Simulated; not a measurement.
# Cl6Fe2, r2SCAN: a self-consistent calculation at fixed positions

Program: an electronic-structure code (development build), plane waves with its own PAW datasets. The cell is a known structure type with other elements put in, at an estimated volume. It was generated, and needn't be a real material.

## Input

Lengths are in Å, energies in eV and positions fractional. Keys for the starting density, mixing and convergence are left out.

```yaml
crystal:
  lattice:
    - [6.200583, 0.0, 0.0]
    - [-3.100292, 5.369863, 0.0]
    - [0.0, 0.0, 5.755565]
  atoms:
    - { symbol: Cl, position: [0.315, 0.0, 0.25], spin: 0.0 }
    - { symbol: Cl, position: [0.315, 0.315, 0.75], spin: 0.0 }
    - { symbol: Cl, position: [0.0, 0.315, 0.25], spin: 0.0 }
    - { symbol: Cl, position: [0.685, 0.0, 0.75], spin: 0.0 }
    - { symbol: Cl, position: [0.685, 0.685, 0.25], spin: 0.0 }
    - { symbol: Cl, position: [0.0, 0.685, 0.75], spin: 0.0 }
    - { symbol: Fe, position: [0.0, 0.0, 0.0], spin: 4.0 }
    - { symbol: Fe, position: [0.0, 0.0, 0.5], spin: -4.0 }
kpoints:
  mp_grid: { grid: [4, 4, 3], shift: [0.0, 0.0, 0.0] }
magnetization:
  spin_polarized: true
scf:
  occupations: { method: gaussian, width: 0.0757 }
hamiltonian:
  pseudopotentials: { kind: paw }
  xc: r2scan
basis:
  ecutwfc: 500
```

## Result

- Free energy: -15481.0005 eV per cell, -1935.1251 eV per atom (its zero depends on the PAW datasets)
- Energy extrapolated to zero smearing: -15481.0005 eV per cell
- Valence electrons: 74
- k-points at the start of the run: 9
- Spin: collinear
- Total spin moment of the cell: about 0.0 μB

Electrons near each atom are the smooth valence density's integral over a sphere (radii in Å: Cl 1.28, Fe 1.40). The spheres may overlap, only waves up to 11 Å⁻¹ are summed, and the values aren't ionic charges. The spin moments are the program's own, from other spheres that don't overlap.

| Atom | Electrons | Spin moment, μB |
|---|---|---|
| Cl 1 | 6.20 | 0.00 |
| Cl 2 | 6.20 | 0.00 |
| Cl 3 | 6.20 | 0.00 |
| Cl 4 | 6.20 | 0.00 |
| Cl 5 | 6.20 | 0.00 |
| Cl 6 | 6.20 | 0.00 |
| Fe 7 | 15.11 | 3.95 |
| Fe 8 | 15.11 | -3.95 |

Long-wave Fourier components of the smooth valence density, as the integral over the cell of the density times exp(-iG·r), in electrons:

| h k l | d, Å | Re | Im |
|---|---|---|---|
| 0 1 0 | 5.370 | 30.0 | 0.00 |
| 1 0 0 | 5.370 | 30.0 | 0.00 |
| 1 -1 0 | 5.370 | 30.0 | 0.00 |
| 1 1 0 | 3.100 | 12.0 | 0.00 |
| 1 -2 0 | 3.100 | 12.0 | 0.00 |
| 2 -1 0 | 3.100 | 12.0 | 0.00 |
| 0 0 2 | 2.878 | 2.03 | 0.00 |
| 1 1 1 | 2.729 | -15.3 | 0.00 |
| 1 1 -1 | 2.729 | 15.3 | 0.00 |
| 1 -2 1 | 2.729 | -15.3 | 0.00 |
| 1 -2 -1 | 2.729 | 15.3 | 0.00 |
| 2 -1 1 | 2.729 | 15.3 | 0.00 |
| 2 -1 -1 | 2.729 | -15.3 | 0.00 |
| 0 2 0 | 2.685 | 18.4 | 0.00 |

This state isn't known to be the ground state.
